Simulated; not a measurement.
# La4Pb2Zn10, r2SCAN: a self-consistent calculation at fixed positions

Program: an electronic-structure code (development build), plane waves with its own PAW datasets. The cell is strained, with displaced atoms. It was generated, and needn't be a real material.

## Input

Lengths are in Å, energies in eV and positions fractional. Keys for the starting density, mixing and convergence are left out.

```yaml
crystal:
  lattice:
    - [4.512577, -0.07947, -0.063678]
    - [2.403167, -8.571956, -0.126885]
    - [0.128225, -0.103552, -9.275435]
  atoms:
    - { symbol: La, position: [0.79601, 0.404915, 0.746684] }
    - { symbol: La, position: [0.20394, 0.588792, 0.258834] }
    - { symbol: La, position: [0.003953, 0.000491, 0.00346] }
    - { symbol: La, position: [0.984165, 0.008394, 0.508288] }
    - { symbol: Pb, position: [0.445689, 0.111214, 0.744896] }
    - { symbol: Pb, position: [0.571384, 0.884813, 0.253914] }
    - { symbol: Zn, position: [0.180605, 0.62975, 0.882597] }
    - { symbol: Zn, position: [0.834592, 0.370063, 0.391484] }
    - { symbol: Zn, position: [0.829552, 0.365633, 0.104364] }
    - { symbol: Zn, position: [0.172844, 0.633339, 0.606231] }
    - { symbol: Zn, position: [0.340822, 0.313043, 0.980043] }
    - { symbol: Zn, position: [0.656567, 0.695381, 0.485788] }
    - { symbol: Zn, position: [0.675266, 0.689895, 0.014896] }
    - { symbol: Zn, position: [0.341442, 0.325376, 0.512079] }
    - { symbol: Zn, position: [0.604461, 0.795625, 0.747033] }
    - { symbol: Zn, position: [0.404125, 0.21382, 0.24862] }
kpoints:
  mp_grid: { grid: [4, 2, 2], shift: [0.5, 0.5, 0.5] }
magnetization:
  spin_polarized: false
scf:
  occupations: { method: fermi_dirac }
  lower_state_search: "off"
hamiltonian:
  pseudopotentials: { kind: paw }
  xc: r2scan
basis:
  ecutwfc: 500
```

## Result

- Free energy: -82164.2821 eV per cell, -5135.2676 eV per atom (its zero depends on the PAW datasets)
- Energy extrapolated to zero smearing: -82164.1482 eV per cell
- Valence electrons: 192
- k-points at the start of the run: 8
- Spin: not polarised

Electrons near each atom are the smooth valence density's integral over a sphere (radii in Å: La 1.40, Pb 1.40, Zn 1.40). The spheres may overlap, only waves up to 11 Å⁻¹ are summed, and the values aren't ionic charges.

| Atom | Electrons |
|---|---|
| La 1 | 8.19 |
| La 2 | 8.20 |
| La 3 | 8.12 |
| La 4 | 8.14 |
| Pb 5 | 12.30 |
| Pb 6 | 12.27 |
| Zn 7 | 11.29 |
| Zn 8 | 11.33 |
| Zn 9 | 11.29 |
| Zn 10 | 11.34 |
| Zn 11 | 11.33 |
| Zn 12 | 11.39 |
| Zn 13 | 11.29 |
| Zn 14 | 11.39 |
| Zn 15 | 11.23 |
| Zn 16 | 11.20 |

Long-wave Fourier components of the smooth valence density, as its integral over the cell times exp(-iG·r), in electrons:

| h k l | d, Å | Re | Im |
|---|---|---|---|
| 0 0 1 | 9.271 | -1.98 | 1.11 |
| 0 1 0 | 8.527 | -20.3 | -0.16 |
| 0 1 1 | 6.345 | -12.1 | -0.58 |
| 0 1 -1 | 6.210 | 13.5 | -1.83 |
| 0 0 2 | 4.636 | 6.49 | 0.01 |
| 1 1 0 | 4.397 | -28.2 | 2.94 |
| 1 0 0 | 4.323 | -20.5 | 1.84 |
| 0 2 0 | 4.263 | -27.7 | 2.63 |
| 0 1 2 | 4.110 | -17.9 | -2.78 |
| 0 1 -2 | 4.036 | -17.6 | 1.81 |
| 1 1 1 | 4.023 | -8.90 | -0.17 |
| 1 0 1 | 3.949 | 10.5 | -0.07 |
| 1 1 -1 | 3.924 | 8.43 | -1.76 |
| 0 2 1 | 3.906 | 19.7 | 0.61 |

This state isn't known to be the ground state.
